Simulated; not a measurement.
# Ca2Ni2Ga4, a composed functional: a self-consistent calculation at fixed positions

Program: an electronic-structure code (development build), plane waves with its own PAW datasets. The cell is strained, with displaced atoms. It was generated, and needn't be a real material.

## Input

Lengths are in Å, energies in eV and positions fractional. Keys for the starting density, mixing and convergence are left out.

```yaml
crystal:
  lattice:
    - [4.149588, 0.034958, -0.014153]
    - [2.030151, -5.03606, 0.059343]
    - [0.024272, 0.0892, -6.935422]
  atoms:
    - { symbol: Ca, position: [0.440304, 0.115014, 0.278054] }
    - { symbol: Ca, position: [0.515024, 0.916439, 0.762424] }
    - { symbol: Ni, position: [0.198399, 0.449965, 0.763903] }
    - { symbol: Ni, position: [0.665268, 0.566135, 0.264738] }
    - { symbol: Ga, position: [0.182091, 0.65226, 0.409805] }
    - { symbol: Ga, position: [0.858091, 0.332972, 0.919455] }
    - { symbol: Ga, position: [0.787897, 0.284009, 0.537129] }
    - { symbol: Ga, position: [0.15836, 0.713174, 0.060499] }
kpoints:
  mp_grid: { grid: [5, 4, 3], shift: [0.5, 0.5, 0.0] }
magnetization:
  spin_polarized: false
scf:
  occupations: { method: gaussian, width: 0.0132 }
  lower_state_search: "off"
hamiltonian:
  pseudopotentials: { kind: paw }
  xc: { exchange: b88, correlation: pbe }
basis:
  ecutwfc: 420
```

## Result

- Free energy: -30511.8905 eV per cell, -3813.9863 eV per atom (its zero depends on the PAW datasets)
- Energy extrapolated to zero smearing: -30511.8903 eV per cell
- Valence electrons: 108
- k-points at the start of the run: 30
- Spin: not polarised

Electrons near each atom are the smooth valence density's integral over a sphere (radii in Å: Ca 1.40, Ni 1.38, Ga 1.40). The spheres may overlap, only waves up to 11 Å⁻¹ are summed, and the values aren't ionic charges.

| Atom | Electrons |
|---|---|
| Ca 1 | 8.58 |
| Ca 2 | 8.51 |
| Ni 3 | 17.88 |
| Ni 4 | 17.95 |
| Ga 5 | 12.39 |
| Ga 6 | 12.34 |
| Ga 7 | 12.15 |
| Ga 8 | 12.14 |

Long-wave Fourier components of the smooth valence density, as its integral over the cell times exp(-iG·r), in electrons:

| h k l | d, Å | Re | Im |
|---|---|---|---|
| 0 0 1 | 6.934 | -1.11 | -2.20 |
| 0 1 0 | 5.052 | -34.7 | -0.34 |
| 0 1 -1 | 4.134 | -18.1 | 3.02 |
| 0 1 1 | 4.034 | 18.0 | 5.78 |
| 1 0 0 | 3.861 | 2.87 | -3.13 |
| 1 1 0 | 3.815 | 5.53 | -1.16 |
| 0 0 2 | 3.467 | -15.6 | 14.5 |
| 1 0 1 | 3.397 | 15.9 | 6.22 |
| 1 0 -1 | 3.351 | -3.38 | -15.4 |
| 1 1 -1 | 3.348 | 5.08 | 8.97 |
| 1 1 1 | 3.337 | -12.3 | -14.1 |
| 0 1 -2 | 2.894 | 5.87 | 5.53 |
| 0 1 2 | 2.825 | 10.9 | -11.5 |
| 1 -1 0 | 2.637 | -28.9 | 4.06 |

This state isn't known to be the ground state.
